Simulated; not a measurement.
# GaLiSr3, r2SCAN: a self-consistent calculation at fixed positions

Program: an electronic-structure code (development build), plane waves with its own PAW datasets. The system is an isolated atom, molecule or cluster in a periodic box.

## Input

Lengths are in Å, energies in eV and positions fractional. Keys for the starting density, mixing and convergence are left out.

```yaml
crystal:
  lattice:
    - [11.693707, 0.0, 0.0]
    - [0.0, 9.873488, 0.0]
    - [0.0, 0.0, 10.676554]
  atoms:
    - { symbol: Ga, position: [0.476522784, 0.377462178, 0.352482968], spin: 0.4 }
    - { symbol: Li, position: [0.511691042, 0.509145925, 0.463087332], spin: 0.4 }
    - { symbol: Sr, position: [0.570813244, 0.369975733, 0.647517032], spin: 0.4 }
    - { symbol: Sr, position: [0.670139794, 0.625980985, 0.353302821], spin: 0.4 }
    - { symbol: Sr, position: [0.329860206, 0.630024267, 0.478940776], spin: 0.4 }
kpoints:
  mp_grid: { grid: [1, 1, 1], shift: [0.0, 0.0, 0.0] }
magnetization:
  spin_polarized: true
scf:
  occupations: { method: fermi_dirac }
hamiltonian:
  pseudopotentials: { kind: paw }
  xc: r2scan
basis:
  ecutwfc: 500
```

## Result

- Free energy: -14652.6169 eV per cell, -2930.5234 eV per atom (its zero depends on the PAW datasets)
- Energy extrapolated to zero smearing: -14652.5394 eV per cell
- Valence electrons: 46
- k-points at the start of the run: 1
- Spin: collinear
- Total spin moment of the cell: about 2.0 μB

Electrons near each atom are the smooth valence density's integral over a sphere (radii in Å: Ga 1.40, Li 1.40, Sr 1.40). The spheres may overlap, only waves up to 11 Å⁻¹ are summed, and the values aren't ionic charges. The spin moments are the program's own, from other spheres that don't overlap.

| Atom | Electrons | Spin moment, μB |
|---|---|---|
| Ga 1 | 11.94 | 0.05 |
| Li 2 | 4.02 | 0.06 |
| Sr 3 | 7.97 | 0.04 |
| Sr 4 | 7.97 | 0.03 |
| Sr 5 | 7.98 | 0.03 |

Long-wave Fourier components of the smooth valence density, as its integral over the cell times exp(-iG·r), in electrons:

| h k l | d, Å | Re | Im |
|---|---|---|---|
| 1 0 0 | 11.694 | -32.8 | 2.27 |
| 0 0 1 | 10.677 | -30.5 | -12.1 |
| 0 1 0 | 9.873 | -30.5 | -2.37 |
| 1 0 1 | 7.885 | 21.8 | 9.61 |
| 1 0 -1 | 7.885 | 20.7 | -6.73 |
| 1 1 0 | 7.544 | 23.8 | 6.43 |
| 1 -1 0 | 7.544 | 21.1 | -9.43 |
| 0 1 1 | 7.249 | 23.9 | 7.51 |
| 0 1 -1 | 7.249 | 17.4 | -9.38 |
| 1 1 1 | 6.161 | -17.7 | -4.23 |
| 1 1 -1 | 6.161 | -17.1 | -4.26 |
| 1 -1 1 | 6.161 | -12.8 | -9.27 |
| 1 -1 -1 | 6.161 | -11.8 | 14.6 |
| 2 0 0 | 5.847 | 11.0 | -2.74 |

This state isn't known to be the ground state.
